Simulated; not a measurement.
# SnMnF6, PBE +U with spin-orbit coupling: a self-consistent calculation at fixed positions

Program: an electronic-structure code (development build), plane waves with its own PAW datasets. The cell matches entry 1537431 of the Crystallography Open Database, at 1.012 times its volume per atom.

## Input

Lengths are in Å, energies in eV and positions fractional. Keys for the starting density, mixing and convergence are left out.

```yaml
crystal:
  lattice:
    - [2.71556176, 1.56782783, 4.73039816]
    - [-2.71556176, 1.56782783, 4.73039816]
    - [0.0, -3.13565565, 4.73039816]
  atoms:
    - { symbol: Sn, position: [0.0, 0.0, 0.0] }
    - { symbol: Mn, position: [0.5, 0.5, 0.5], spin: 4.5, spin_axis: [0.82148, -0.20545, -0.53194] }
    - { symbol: F, position: [0.421, 0.809, 0.019] }
    - { symbol: F, position: [0.019, 0.421, 0.809] }
    - { symbol: F, position: [0.809, 0.019, 0.421] }
    - { symbol: F, position: [0.579, 0.191, 0.981] }
    - { symbol: F, position: [0.981, 0.579, 0.191] }
    - { symbol: F, position: [0.191, 0.981, 0.579] }
kpoints:
  mp_grid: { grid: [4, 4, 4], shift: [0.5, 0.5, 0.5] }
magnetization:
  noncollinear: true
  spin_orbit: true
scf:
  occupations: { method: fermi_dirac }
hamiltonian:
  pseudopotentials: { kind: paw_fr }
  xc: pbe
  hubbard:
    projectors: all-electron-ortho-atomic
    sites: [{ species: Mn, l: d, u: 7.65, j: 0.64 }]
basis:
  ecutwfc: 420
```

## Result

- Free energy: -14776.1163 eV per cell, -1847.0145 eV per atom (its zero depends on the PAW datasets)
- Energy extrapolated to zero smearing: -14776.1163 eV per cell
- Valence electrons: 71
- k-points at the start of the run: 32
- Spin: spinor wavefunctions
- Total spin moment of the cell: about (4.1, -1.0, -2.7) μB

Electrons near each atom are the smooth valence density's integral over a sphere (radii in Å: Sn 1.40, Mn 1.40, F 0.96). The spheres may overlap, only waves up to 11 Å⁻¹ are summed, and the values aren't ionic charges. The spin moments are the program's own, under a smooth weight round each atom that overlaps its neighbours', so an atom can show some of a neighbour's spin and they needn't add up to the total.

| Atom | Electrons | Spin moment (x, y, z), μB |
|---|---|---|
| Sn 1 | 12.41 | 0.00, 0.00, 0.00 |
| Mn 2 | 13.27 | 3.64, -0.91, -2.36 |
| F 3 | 6.67 | 0.03, -0.01, -0.02 |
| F 4 | 6.67 | 0.03, -0.01, -0.02 |
| F 5 | 6.67 | 0.03, -0.01, -0.02 |
| F 6 | 6.67 | 0.03, -0.01, -0.02 |
| F 7 | 6.67 | 0.03, -0.01, -0.02 |
| F 8 | 6.67 | 0.03, -0.01, -0.02 |

Eigenvalues of the Hubbard occupation matrices (spin and orbital together):

- Mn 2 3d: 0.01 0.01 0.01 0.03 0.03 1.00 1.00 1.00 1.00 1.00

Long-wave Fourier components of the smooth valence density, as its integral over the cell times exp(-iG·r), in electrons:

| h k l | d, Å | Re | Im |
|---|---|---|---|
| 1 1 1 | 4.730 | -1.49 | 0.00 |
| 0 1 0 | 4.465 | 4.26 | 0.00 |
| 1 0 0 | 4.465 | 4.26 | 0.00 |
| 0 0 1 | 4.465 | 4.26 | 0.00 |
| 0 1 1 | 3.920 | 16.9 | 0.00 |
| 1 0 1 | 3.920 | 16.9 | 0.00 |
| 1 1 0 | 3.920 | 16.9 | 0.00 |
| 1 2 1 | 2.832 | 21.1 | 0.00 |
| 2 1 1 | 2.832 | 21.1 | 0.00 |
| 1 1 2 | 2.832 | 21.1 | 0.00 |
| 1 -1 0 | 2.716 | 3.27 | 0.00 |
| 0 1 -1 | 2.716 | 3.27 | 0.00 |
| 1 0 -1 | 2.716 | 3.27 | 0.00 |
| 1 2 2 | 2.430 | -6.98 | 0.00 |

This state isn't known to be the ground state.
